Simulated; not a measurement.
# ZrBrTe3Ag2Cs2, PBE: a self-consistent calculation at fixed positions

Program: an electronic-structure code (development build), plane waves with its own PAW datasets. The cell is a crystal's, with a point defect. It was generated, and needn't be a real material.

## Input

Lengths are in Å, energies in eV and positions fractional. Keys for the starting density, mixing and convergence are left out.

```yaml
crystal:
  lattice:
    - [6.58866, 0.025517, -0.021117]
    - [3.264602, -7.729294, -0.016363]
    - [0.021149, -0.00499, -6.712117]
  atoms:
    - { symbol: Zr, position: [0.008975, 0.002095, 0.991191] }
    - { symbol: Br, position: [0.119576, 0.214011, 0.256395] }
    - { symbol: Te, position: [0.850641, 0.79797, 0.245569] }
    - { symbol: Te, position: [0.343796, 0.780456, 0.746577] }
    - { symbol: Te, position: [0.631571, 0.21971, 0.767629] }
    - { symbol: Ag, position: [0.01642, 0.988978, 0.493764] }
    - { symbol: Ag, position: [0.492468, 0.99631, 0.021124] }
    - { symbol: Cs, position: [0.498027, 0.510513, 0.271588] }
    - { symbol: Cs, position: [0.995317, 0.494566, 0.735745] }
kpoints:
  mp_grid: { grid: [3, 3, 3], shift: [0.5, 0.0, 0.5] }
magnetization:
  spin_polarized: false
scf:
  occupations: { method: cold, width: 0.0101 }
  lower_state_search: "off"
hamiltonian:
  pseudopotentials: { kind: paw }
  xc: pbe
total_charge: 1
basis:
  ecutwfc: 420
```

## Result

- Free energy: -54443.5817 eV per cell, -6049.2869 eV per atom (its zero depends on the PAW datasets)
- Energy extrapolated to zero smearing: -54443.5817 eV per cell
- Valence electrons: 122
- k-points at the start of the run: 14
- Spin: not polarised

Electrons near each atom are the smooth valence density's integral over a sphere (radii in Å: Zr 1.40, Br 1.40, Te 1.40, Ag 1.40, Cs 1.40). The spheres may overlap, only waves up to 11 Å⁻¹ are summed, and the values aren't ionic charges.

| Atom | Electrons |
|---|---|
| Zr 1 | 9.81 |
| Br 2 | 6.04 |
| Te 3 | 14.11 |
| Te 4 | 14.10 |
| Te 5 | 14.07 |
| Ag 6 | 17.96 |
| Ag 7 | 17.94 |
| Cs 8 | 6.66 |
| Cs 9 | 6.66 |

Long-wave Fourier components of the smooth valence density, as its integral over the cell times exp(-iG·r), in electrons:

| h k l | d, Å | Re | Im |
|---|---|---|---|
| 0 1 0 | 7.742 | 42.5 | 9.74 |
| 0 0 1 | 6.712 | 9.74 | 5.92 |
| 1 0 0 | 6.079 | 4.76 | 3.06 |
| 1 1 0 | 6.046 | 16.7 | 4.50 |
| 0 1 1 | 5.075 | 18.3 | -4.39 |
| 0 1 -1 | 5.068 | 2.18 | 0.37 |
| 1 0 1 | 4.518 | -15.5 | -11.5 |
| 1 1 1 | 4.506 | -17.8 | 18.0 |
| 1 0 -1 | 4.494 | -30.7 | 15.6 |
| 1 1 -1 | 4.478 | -27.0 | -16.5 |
| 1 -1 0 | 4.078 | 1.19 | -5.95 |
| 1 2 0 | 4.048 | 12.7 | -1.47 |
| 0 2 0 | 3.871 | 11.4 | 6.96 |
| 1 -1 1 | 3.490 | -21.4 | -36.9 |

This state isn't known to be the ground state.
